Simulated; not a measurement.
# F12Ti2Ag2, PBE +U: a self-consistent calculation at fixed positions

Program: an electronic-structure code (development build), plane waves with its own PAW datasets. The cell matches entry 1509334 of the Crystallography Open Database, at 0.981 times its volume per atom.

## Input

Lengths are in Å, energies in eV and positions fractional. Keys for the starting density, mixing and convergence are left out.

```yaml
crystal:
  lattice:
    - [5.12720201, 0.0, 0.0]
    - [-2.44460222, 4.50802281, 0.0]
    - [-0.24996103, -5.95596055, 9.5736189]
  atoms:
    - { symbol: F, position: [0.5802, 0.4397, 0.3618] }
    - { symbol: F, position: [0.5802, 0.4397, 0.8618] }
    - { symbol: F, position: [0.4198, 0.5603, 0.1382] }
    - { symbol: F, position: [0.4198, 0.5603, 0.6382] }
    - { symbol: Ti, position: [0.5, 0.0, 0.25] }
    - { symbol: Ti, position: [0.5, 0.0, 0.75] }
    - { symbol: F, position: [0.2685, 0.8775, 0.36385] }
    - { symbol: F, position: [0.2685, 0.8775, 0.86385] }
    - { symbol: F, position: [0.7315, 0.1225, 0.13615] }
    - { symbol: F, position: [0.7315, 0.1225, 0.63615] }
    - { symbol: F, position: [0.8632, 0.1258, 0.36645] }
    - { symbol: F, position: [0.8632, 0.1258, 0.86645] }
    - { symbol: F, position: [0.1368, 0.8742, 0.13355] }
    - { symbol: F, position: [0.1368, 0.8742, 0.63355] }
    - { symbol: Ag, position: [0.0, 0.0, 0.0] }
    - { symbol: Ag, position: [0.0, 0.0, 0.5] }
kpoints:
  mp_grid: { grid: [4, 5, 2], shift: [0.0, 0.5, 0.0] }
magnetization:
  spin_polarized: true
scf:
  occupations: { method: cold, width: 0.0804 }
hamiltonian:
  pseudopotentials: { kind: paw }
  xc: pbe
  hubbard:
    projectors: all-electron-ortho-atomic
    sites: [{ species: Ti, l: d, u_eff: 1.65 }]
basis:
  ecutwfc: 420
```

## Result

- Free energy: -29884.8053 eV per cell, -1867.8003 eV per atom (its zero depends on the PAW datasets)
- Energy extrapolated to zero smearing: -29884.8066 eV per cell
- Valence electrons: 146
- k-points at the start of the run: 22
- Spin: collinear
- Total spin moment of the cell: about 2.0 μB

Electrons near each atom are the smooth valence density's integral over a sphere (radii in Å: F 0.96, Ti 1.40, Ag 1.40). The spheres may overlap, only waves up to 11 Å⁻¹ are summed, and the values aren't ionic charges. The spin moments are the program's own, from other spheres that don't overlap.

| Atom | Electrons | Spin moment, μB |
|---|---|---|
| F 1 | 6.73 | 0.02 |
| F 2 | 6.73 | 0.02 |
| F 3 | 6.73 | 0.02 |
| F 4 | 6.73 | 0.02 |
| Ti 5 | 12.42 | 0.00 |
| Ti 6 | 12.42 | 0.00 |
| F 7 | 6.72 | 0.07 |
| F 8 | 6.72 | 0.07 |
| F 9 | 6.72 | 0.07 |
| F 10 | 6.72 | 0.07 |
| F 11 | 6.72 | 0.09 |
| F 12 | 6.72 | 0.09 |
| F 13 | 6.72 | 0.09 |
| F 14 | 6.72 | 0.09 |
| Ag 15 | 17.87 | 0.58 |
| Ag 16 | 17.87 | 0.58 |

Long-wave Fourier components of the smooth valence density, as the integral over the cell of the density times exp(-iG·r), in electrons:

| h k l | d, Å | Re | Im |
|---|---|---|---|
| 0 0 2 | 4.787 | 2.42 | 0.00 |
| 0 1 -2 | 4.294 | 2.55 | 0.00 |
| 1 0 0 | 4.293 | 4.09 | 0.00 |
| 1 -1 0 | 4.225 | 7.23 | 0.00 |
| 0 1 0 | 3.828 | 56.9 | 0.00 |
| 1 0 -2 | 3.827 | 53.2 | 0.00 |
| 1 -1 2 | 3.737 | 54.5 | 0.00 |
| 0 1 -4 | 2.800 | 28.5 | 0.00 |
| 1 0 2 | 2.800 | 33.9 | 0.00 |
| 1 -1 -2 | 2.798 | 28.9 | 0.00 |
| 1 1 -2 | 2.623 | 11.2 | 0.00 |
| 1 -2 2 | 2.563 | 6.97 | 0.00 |
| 2 -1 0 | 2.563 | 4.40 | 0.00 |
| 0 1 2 | 2.429 | 16.1 | 0.00 |

This state isn't known to be the ground state.
